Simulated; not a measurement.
# O3Cu2Y, PBE with spin-orbit coupling: a self-consistent calculation at fixed positions

Program: an electronic-structure code (development build), plane waves with its own PAW datasets. The cell is a known structure type with other elements put in, then strained and with its atoms displaced. It was generated, and needn't be a real material.

## Input

Lengths are in Å, energies in eV and positions fractional. Keys for the starting density, mixing and convergence are left out.

```yaml
crystal:
  lattice:
    - [3.785252, -0.03532, 0.009085]
    - [1.944569, -5.681815, 0.113864]
    - [-0.008072, 0.066041, -3.449553]
  atoms:
    - { symbol: O, position: [0.510229, 0.979606, 0.021986] }
    - { symbol: Cu, position: [0.318865, 0.33111, 0.01123], spin: 1, spin_axis: [-0.00234, 0.01914, -0.99981] }
    - { symbol: Cu, position: [0.681463, 0.686762, 0.008946], spin: 1, spin_axis: [-0.00234, 0.01914, -0.99981] }
    - { symbol: O, position: [0.180291, 0.661915, 0.009984] }
    - { symbol: O, position: [0.810792, 0.339489, 0.989873] }
    - { symbol: "Y", position: [0.993665, 0.005905, 0.535549] }
kpoints:
  mp_grid: { grid: [5, 3, 5], shift: [0.0, 0.0, 0.0] }
magnetization:
  noncollinear: true
  spin_orbit: true
scf:
  occupations: { method: fermi_dirac }
hamiltonian:
  pseudopotentials: { kind: paw_fr }
  xc: pbe
basis:
  ecutwfc: 420
```

## Result

- Free energy: -18803.0003 eV per cell, -3133.8334 eV per atom (its zero depends on the PAW datasets)
- Energy extrapolated to zero smearing: -18802.9642 eV per cell
- Valence electrons: 67
- k-points at the start of the run: 75
- Spin: spinor wavefunctions, with every site's spin moment under 0.01 μB

Electrons near each atom are the smooth valence density's integral over a sphere (radii in Å: O 0.95, Cu 1.40, Y 1.40). The spheres may overlap, only waves up to 11 Å⁻¹ are summed, and the values aren't ionic charges.

| Atom | Electrons |
|---|---|
| O 1 | 5.82 |
| Cu 2 | 19.44 |
| Cu 3 | 20.08 |
| O 4 | 5.74 |
| O 5 | 5.71 |
| Y 6 | 8.79 |

Long-wave Fourier components of the smooth valence density, as its integral over the cell times exp(-iG·r), in electrons:

| h k l | d, Å | Re | Im |
|---|---|---|---|
| 0 1 0 | 5.660 | -7.18 | 1.26 |
| 1 1 0 | 3.609 | -12.7 | 0.99 |
| 1 0 0 | 3.570 | -7.73 | 0.65 |
| 0 0 1 | 3.448 | 39.2 | -1.25 |
| 0 1 -1 | 2.996 | -18.4 | 0.13 |
| 0 1 1 | 2.896 | -17.1 | 2.75 |
| 0 2 0 | 2.830 | -12.1 | 2.71 |
| 1 2 0 | 2.697 | 18.8 | -4.13 |
| 1 -1 0 | 2.648 | 19.6 | 2.37 |
| 1 1 -1 | 2.514 | -20.8 | -1.71 |
| 1 0 1 | 2.490 | -16.4 | 2.30 |
| 1 1 1 | 2.473 | -19.4 | 3.31 |
| 1 0 -1 | 2.470 | -15.1 | -1.96 |
| 0 2 -1 | 2.230 | -18.3 | 1.60 |

This state isn't known to be the ground state.
